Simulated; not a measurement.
# CrSe, r2SCAN +U with spin-orbit coupling: a self-consistent calculation at fixed positions

Program: an electronic-structure code (development build), plane waves with its own PAW datasets. The cell is a known structure type with other elements put in, at an estimated volume, with no exact symmetry. It was generated, and needn't be a real material.

## Input

Lengths are in Å, energies in eV and positions fractional. Keys for the starting density, mixing and convergence are left out.

```yaml
crystal:
  lattice:
    - [0.0, 2.70721857, 2.70721857]
    - [2.70721857, 0.0, 2.70721857]
    - [2.70721857, 2.70721857, 0.0]
  atoms:
    - { symbol: Cr, position: [0.011509176, 0.986893441, 0.001046246] }
    - { symbol: Se, position: [0.494297375, 0.532360831, 0.511592445] }
kpoints:
  mp_grid: { grid: [6, 6, 6], shift: [0.0, 0.0, 0.0] }
magnetization:
  noncollinear: true
  spin_orbit: true
scf:
  occupations: { method: gaussian, width: 0.0682 }
hamiltonian:
  pseudopotentials: { kind: paw_fr }
  xc: r2scan
  hubbard:
    projectors: all-electron-ortho-atomic
    sites: [{ species: Cr, l: d, u_eff: 4.1 }]
basis:
  ecutwfc: 500
```

## Result

- Free energy: -8853.0640 eV per cell, -4426.5320 eV per atom (its zero depends on the PAW datasets)
- Energy extrapolated to zero smearing: -8853.0640 eV per cell
- Valence electrons: 30
- k-points at the start of the run: 112
- Spin: spinor wavefunctions, with every site's spin moment under 0.01 μB

Electrons near each atom are the smooth valence density's integral over a sphere (radii in Å: Cr 1.40, Se 1.40). The spheres may overlap, only waves up to 11 Å⁻¹ are summed, and the values aren't ionic charges.

| Atom | Electrons |
|---|---|
| Cr 1 | 12.89 |
| Se 2 | 15.24 |

Eigenvalues of the Hubbard occupation matrices (spin and orbital together):

- Cr 1 3d: 0.05 0.05 0.16 0.16 0.17 0.17 0.99 0.99 0.99 0.99

Long-wave Fourier components of the smooth valence density, as the integral over the cell of the density times exp(-iG·r), in electrons:

| h k l | d, Å | Re | Im |
|---|---|---|---|
| 0 1 0 | 3.126 | -1.46 | 3.10 |
| 1 0 0 | 3.126 | -1.71 | -1.11 |
| 1 1 1 | 3.126 | -1.37 | 2.75 |
| 0 0 1 | 3.126 | -1.66 | 0.76 |
| 0 1 1 | 2.707 | 18.4 | -2.09 |
| 1 0 1 | 2.707 | 18.8 | -1.05 |
| 1 1 0 | 2.707 | 18.7 | -1.60 |
| 1 -1 0 | 1.914 | 13.6 | 0.75 |
| 1 2 1 | 1.914 | 13.2 | -2.62 |
| 2 1 1 | 1.914 | 13.5 | -1.93 |
| 0 1 -1 | 1.914 | 13.8 | -0.38 |
| 1 0 -1 | 1.914 | 13.6 | 0.39 |
| 1 1 2 | 1.914 | 13.3 | -2.30 |
| 0 2 1 | 1.633 | -0.36 | 3.66 |

A later search on this cell and these settings reached a lower state, so the state above isn't the ground state.
